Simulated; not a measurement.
# Ti4Ni2, r2SCAN with spin-orbit coupling: a self-consistent calculation at fixed positions

Program: an electronic-structure code (development build), plane waves with its own PAW datasets. The cell is a known structure type with other elements put in, at an estimated volume. It was generated, and needn't be a real material.

## Input

Lengths are in Å, energies in eV and positions fractional. Keys for the starting density, mixing and convergence are left out.

```yaml
crystal:
  lattice:
    - [4.188703, 0.0, 0.0]
    - [-2.094352, 3.627527, 0.0]
    - [0.0, 0.0, 5.131229]
  atoms:
    - { symbol: Ti, position: [0.3333, 0.6667, 0.75], spin: 1, spin_axis: [1.0, 0.0, 0.0] }
    - { symbol: Ti, position: [0.6666, 0.3333, 0.25], spin: 1, spin_axis: [1.0, 0.0, 0.0] }
    - { symbol: Ni, position: [0.3333, 0.6667, 0.25], spin: 2, spin_axis: [1.0, 0.0, 0.0] }
    - { symbol: Ni, position: [0.6666, 0.3333, 0.75], spin: 2, spin_axis: [1.0, 0.0, 0.0] }
    - { symbol: Ti, position: [0.0, 0.0, 0.0], spin: 1, spin_axis: [1.0, 0.0, 0.0] }
    - { symbol: Ti, position: [0.0, 0.0, 0.5], spin: 1, spin_axis: [1.0, 0.0, 0.0] }
kpoints:
  mp_grid: { grid: [5, 5, 4], shift: [0.0, 0.0, 0.5] }
magnetization:
  noncollinear: true
  spin_orbit: true
scf:
  occupations: { method: fermi_dirac, width: 0.0627 }
hamiltonian:
  pseudopotentials: { kind: paw_fr }
  xc: r2scan
basis:
  ecutwfc: 500
```

## Result

- Free energy: -21702.3380 eV per cell, -3617.0563 eV per atom (its zero depends on the PAW datasets)
- Energy extrapolated to zero smearing: -21702.2860 eV per cell
- Valence electrons: 84
- k-points at the start of the run: 26
- Spin: spinor wavefunctions
- Total spin moment of the cell: about (1.9, 0.0, 0.0) μB

Electrons near each atom are the smooth valence density's integral over a sphere (radii in Å: Ti 1.40, Ni 1.38). The spheres may overlap, only waves up to 11 Å⁻¹ are summed, and the values aren't ionic charges. The spin moments are the program's own, under a smooth weight round each atom that overlaps its neighbours', so an atom can show some of a neighbour's spin and they needn't add up to the total.

| Atom | Electrons | Spin moment (x, y, z), μB |
|---|---|---|
| Ti 1 | 11.37 | 0.20, 0.00, 0.00 |
| Ti 2 | 11.37 | 0.20, 0.00, 0.00 |
| Ni 3 | 18.15 | 0.08, 0.00, 0.00 |
| Ni 4 | 18.15 | 0.08, 0.00, 0.00 |
| Ti 5 | 11.27 | 0.48, 0.00, 0.00 |
| Ti 6 | 11.27 | 0.48, 0.00, 0.00 |

Long-wave Fourier components of the smooth valence density, as its integral over the cell times exp(-iG·r), in electrons:

| h k l | d, Å | Re | Im |
|---|---|---|---|
| 0 1 0 | 3.627 | -6.38 | 0.00 |
| 1 0 0 | 3.627 | -6.39 | -0.01 |
| 1 -1 0 | 3.627 | -6.39 | -0.01 |
| 0 1 1 | 2.962 | 11.0 | 0.00 |
| 0 1 -1 | 2.962 | -11.0 | 0.00 |
| 1 0 1 | 2.962 | -11.0 | 0.00 |
| 1 0 -1 | 2.962 | 11.0 | 0.00 |
| 1 -1 1 | 2.962 | 11.0 | 0.00 |
| 1 -1 -1 | 2.962 | -11.0 | 0.00 |
| 0 0 2 | 2.566 | -25.1 | 0.00 |
| 0 1 2 | 2.095 | 26.0 | 0.00 |
| 0 1 -2 | 2.095 | 26.0 | 0.00 |
| 1 0 2 | 2.095 | 26.0 | 0.01 |
| 1 0 -2 | 2.095 | 26.0 | 0.01 |

This state isn't known to be the ground state.
